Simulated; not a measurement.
# La2C2N4Br2, a composed functional: a self-consistent calculation at fixed positions

Program: an electronic-structure code (development build), plane waves with its own PAW datasets. The cell is a known structure type with other elements put in, then strained and with its atoms displaced. It was generated, and needn't be a real material.

## Input

Lengths are in Å, energies in eV and positions fractional. Keys for the starting density, mixing and convergence are left out.

```yaml
crystal:
  lattice:
    - [5.255487, 0.059491, 0.302908]
    - [0.044983, 3.997285, -0.071173]
    - [-0.966249, -0.146592, 7.291068]
  atoms:
    - { symbol: La, position: [0.816685, 0.258646, 0.24812] }
    - { symbol: La, position: [0.149519, 0.759862, 0.730168] }
    - { symbol: C, position: [0.655858, 0.254455, 0.667393] }
    - { symbol: C, position: [0.367721, 0.792585, 0.361311] }
    - { symbol: "N", position: [0.580536, 0.713567, 0.336474] }
    - { symbol: "N", position: [0.370903, 0.266548, 0.651628] }
    - { symbol: Br, position: [0.757995, 0.753582, 0.937874] }
    - { symbol: Br, position: [0.263993, 0.280752, 0.036829] }
    - { symbol: "N", position: [0.121489, 0.742483, 0.379677] }
    - { symbol: "N", position: [0.866993, 0.210287, 0.630502] }
kpoints:
  mp_grid: { grid: [2, 3, 2], shift: [0, 0, 0] }
magnetization:
  spin_polarized: false
scf:
  occupations: { method: fermi_dirac }
hamiltonian:
  pseudopotentials: { kind: paw }
  xc:
    exchange: pbe
    correlation: pbe
    exx: { coeff: 0.487, omega: 0.335 }
total_charge: -1
basis:
  ecutwfc: 420
```

## Result

The hybrid ran on the mesh above. Its free energy and density were then corrected to a 4×5×3 mesh, by adding the change that a PBE run showed between the two meshes.

- Free energy: -20123.3775 eV per cell, -2012.3377 eV per atom (its zero depends on the PAW datasets)
- Valence electrons: 65
- k-points at the start of the run: 8
- Spin: not polarised

Electrons near each atom are the smooth valence density's integral over a sphere (radii in Å: La 1.40, C 1.06, N 1.02, Br 1.40). The spheres may overlap, only waves up to 11 Å⁻¹ are summed, and the values aren't ionic charges.

| Atom | Electrons |
|---|---|
| La 1 | 8.25 |
| La 2 | 8.37 |
| C 3 | 4.80 |
| C 4 | 5.12 |
| N 5 | 5.55 |
| N 6 | 5.01 |
| Br 7 | 6.40 |
| Br 8 | 6.33 |
| N 9 | 5.21 |
| N 10 | 5.53 |

Long-wave Fourier components of the smooth valence density, as its integral over the cell times exp(-iG·r), in electrons:

| h k l | d, Å | Re | Im |
|---|---|---|---|
| 0 0 1 | 7.331 | -5.53 | 1.21 |
| 1 0 0 | 5.249 | 2.64 | 0.06 |
| 1 0 -1 | 4.425 | -3.72 | -0.70 |
| 1 0 1 | 4.127 | 5.06 | 3.51 |
| 0 1 0 | 3.994 | -0.59 | 0.05 |
| 0 0 2 | 3.665 | -9.21 | -0.27 |
| 0 1 -1 | 3.564 | -4.33 | -2.63 |
| 0 1 1 | 3.454 | 2.81 | 0.37 |
| 1 1 0 | 3.208 | 6.66 | 1.23 |
| 1 -1 0 | 3.151 | -4.04 | -0.32 |
| 1 0 -2 | 3.115 | -1.15 | -0.97 |
| 1 1 -1 | 3.023 | -1.09 | 0.95 |
| 1 -1 -1 | 2.910 | 1.98 | -1.33 |
| 1 0 2 | 2.906 | -0.69 | -2.87 |

This state isn't known to be the ground state.
